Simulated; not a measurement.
# Bi4S3, PBE: a self-consistent calculation at fixed positions

Program: an electronic-structure code (development build), plane waves with its own PAW datasets. The cell is strained, with displaced atoms. It was generated, and needn't be a real material.

## Input

Lengths are in Å, energies in eV and positions fractional. Keys for the starting density, mixing and convergence are left out.

```yaml
crystal:
  lattice:
    - [2.114133, 3.673662, 0.002303]
    - [-2.122173, 3.678304, 0.026471]
    - [-0.073396, -2.398363, 13.345077]
  atoms:
    - { symbol: Bi, position: [0.112589, 0.180424, 0.423739] }
    - { symbol: Bi, position: [0.868007, 0.856972, 0.57603] }
    - { symbol: Bi, position: [0.330824, 0.285641, 0.870524] }
    - { symbol: Bi, position: [0.726055, 0.739966, 0.145723] }
    - { symbol: S, position: [0.09251, 0.930299, 0.991104] }
    - { symbol: S, position: [0.400183, 0.453582, 0.278286] }
    - { symbol: S, position: [0.605315, 0.516899, 0.729282] }
kpoints:
  mp_grid: { grid: [5, 5, 2], shift: [0.0, 0.5, 0.0] }
magnetization:
  spin_polarized: false
scf:
  occupations: { method: fermi_dirac }
  lower_state_search: "off"
hamiltonian:
  pseudopotentials: { kind: paw }
  xc: pbe
basis:
  ecutwfc: 420
```

## Result

- Free energy: -52292.8670 eV per cell, -7470.4096 eV per atom (its zero depends on the PAW datasets)
- Energy extrapolated to zero smearing: -52292.8248 eV per cell
- Valence electrons: 78
- k-points at the start of the run: 26
- Spin: not polarised

Electrons near each atom are the smooth valence density's integral over a sphere (radii in Å: Bi 1.40, S 1.32). The spheres may overlap, only waves up to 11 Å⁻¹ are summed, and the values aren't ionic charges.

| Atom | Electrons |
|---|---|
| Bi 1 | 12.74 |
| Bi 2 | 12.71 |
| Bi 3 | 12.56 |
| Bi 4 | 12.56 |
| S 5 | 5.18 |
| S 6 | 5.08 |
| S 7 | 5.08 |

Long-wave Fourier components of the smooth valence density, as its integral over the cell times exp(-iG·r), in electrons:

| h k l | d, Å | Re | Im |
|---|---|---|---|
| 0 0 1 | 13.354 | -3.00 | -0.59 |
| 0 0 2 | 6.677 | 6.16 | 1.46 |
| 0 0 3 | 4.451 | -13.3 | 3.15 |
| 0 1 0 | 3.663 | 3.66 | -0.09 |
| 1 1 -1 | 3.658 | 5.43 | -1.06 |
| 1 0 0 | 3.650 | 4.98 | 0.11 |
| 1 1 0 | 3.620 | -12.1 | 4.27 |
| 1 0 -1 | 3.611 | -15.5 | -0.13 |
| 0 1 -1 | 3.605 | -11.6 | 2.18 |
| 0 1 1 | 3.465 | -1.13 | 1.77 |
| 1 1 -2 | 3.442 | -5.63 | -1.81 |
| 1 0 1 | 3.437 | -8.57 | -4.61 |
| 1 1 1 | 3.351 | -12.8 | 5.13 |
| 1 0 -2 | 3.342 | -12.0 | -0.87 |

This state isn't known to be the ground state.
